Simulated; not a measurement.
# Re4N8, r2SCAN: a self-consistent calculation at fixed positions

Program: an electronic-structure code (development build), plane waves with its own PAW datasets. The cell is strained, with displaced atoms. It was generated, and needn't be a real material.

## Input

Lengths are in Å, energies in eV and positions fractional. Keys for the starting density, mixing and convergence are left out.

```yaml
crystal:
  lattice:
    - [3.635733, -0.037423, -0.031842]
    - [-0.066135, 6.361776, 0.005714]
    - [-1.857445, 0.022809, 4.465938]
  atoms:
    - { symbol: Re, position: [0.247402, 0.343571, 0.146962] }
    - { symbol: Re, position: [0.614023, 0.820081, 0.289871] }
    - { symbol: Re, position: [0.656041, 0.671696, 0.781967] }
    - { symbol: Re, position: [0.372899, 0.176593, 0.709229] }
    - { symbol: "N", position: [0.173588, 0.037465, 0.003455] }
    - { symbol: "N", position: [0.785088, 0.560484, 0.463421] }
    - { symbol: "N", position: [0.798537, 0.953348, 0.933713] }
    - { symbol: "N", position: [0.225608, 0.45847, 0.560099] }
    - { symbol: "N", position: [0.24794, 0.647342, 0.029607] }
    - { symbol: "N", position: [0.687564, 0.138948, 0.459245] }
    - { symbol: "N", position: [0.751772, 0.34987, 0.952112] }
    - { symbol: "N", position: [0.219636, 0.873614, 0.518199] }
kpoints:
  mp_grid: { grid: [5, 3, 4], shift: [0.5, 0.5, 0.5] }
magnetization:
  spin_polarized: false
scf:
  occupations: { method: fermi_dirac }
  lower_state_search: "off"
hamiltonian:
  pseudopotentials: { kind: paw }
  xc: r2scan
basis:
  ecutwfc: 500
```

## Result

- Free energy: -46594.4344 eV per cell, -3882.8695 eV per atom (its zero depends on the PAW datasets)
- Energy extrapolated to zero smearing: -46594.4213 eV per cell
- Valence electrons: 100
- k-points at the start of the run: 30
- Spin: not polarised

Electrons near each atom are the smooth valence density's integral over a sphere (radii in Å: Re 1.40, N 1.02). The spheres may overlap, only waves up to 11 Å⁻¹ are summed, and the values aren't ionic charges.

| Atom | Electrons |
|---|---|
| Re 1 | 14.87 |
| Re 2 | 14.91 |
| Re 3 | 14.81 |
| Re 4 | 15.00 |
| N 5 | 5.46 |
| N 6 | 5.28 |
| N 7 | 5.49 |
| N 8 | 5.18 |
| N 9 | 5.39 |
| N 10 | 5.00 |
| N 11 | 5.69 |
| N 12 | 5.08 |

Long-wave Fourier components of the smooth valence density, as the integral over the cell of the density times exp(-iG·r), in electrons:

| h k l | d, Å | Re | Im |
|---|---|---|---|
| 0 1 0 | 6.361 | -1.12 | 1.23 |
| 0 0 1 | 4.449 | 3.16 | 4.02 |
| 0 1 1 | 3.649 | 0.74 | -3.11 |
| 0 1 -1 | 3.643 | -4.67 | -3.60 |
| 1 0 -1 | 3.386 | 6.99 | -0.12 |
| 1 0 0 | 3.344 | -14.6 | -2.12 |
| 0 2 0 | 3.180 | -10.3 | 0.22 |
| 1 -1 -1 | 3.014 | -9.29 | 0.91 |
| 1 -1 0 | 2.983 | 14.0 | 4.16 |
| 1 1 -1 | 2.965 | -0.07 | -1.40 |
| 1 1 0 | 2.938 | -18.2 | -2.04 |
| 0 2 1 | 2.589 | 15.9 | 3.20 |
| 0 2 -1 | 2.586 | -17.9 | 3.38 |
| 1 -2 -1 | 2.341 | -0.53 | -1.48 |

This state isn't known to be the ground state.
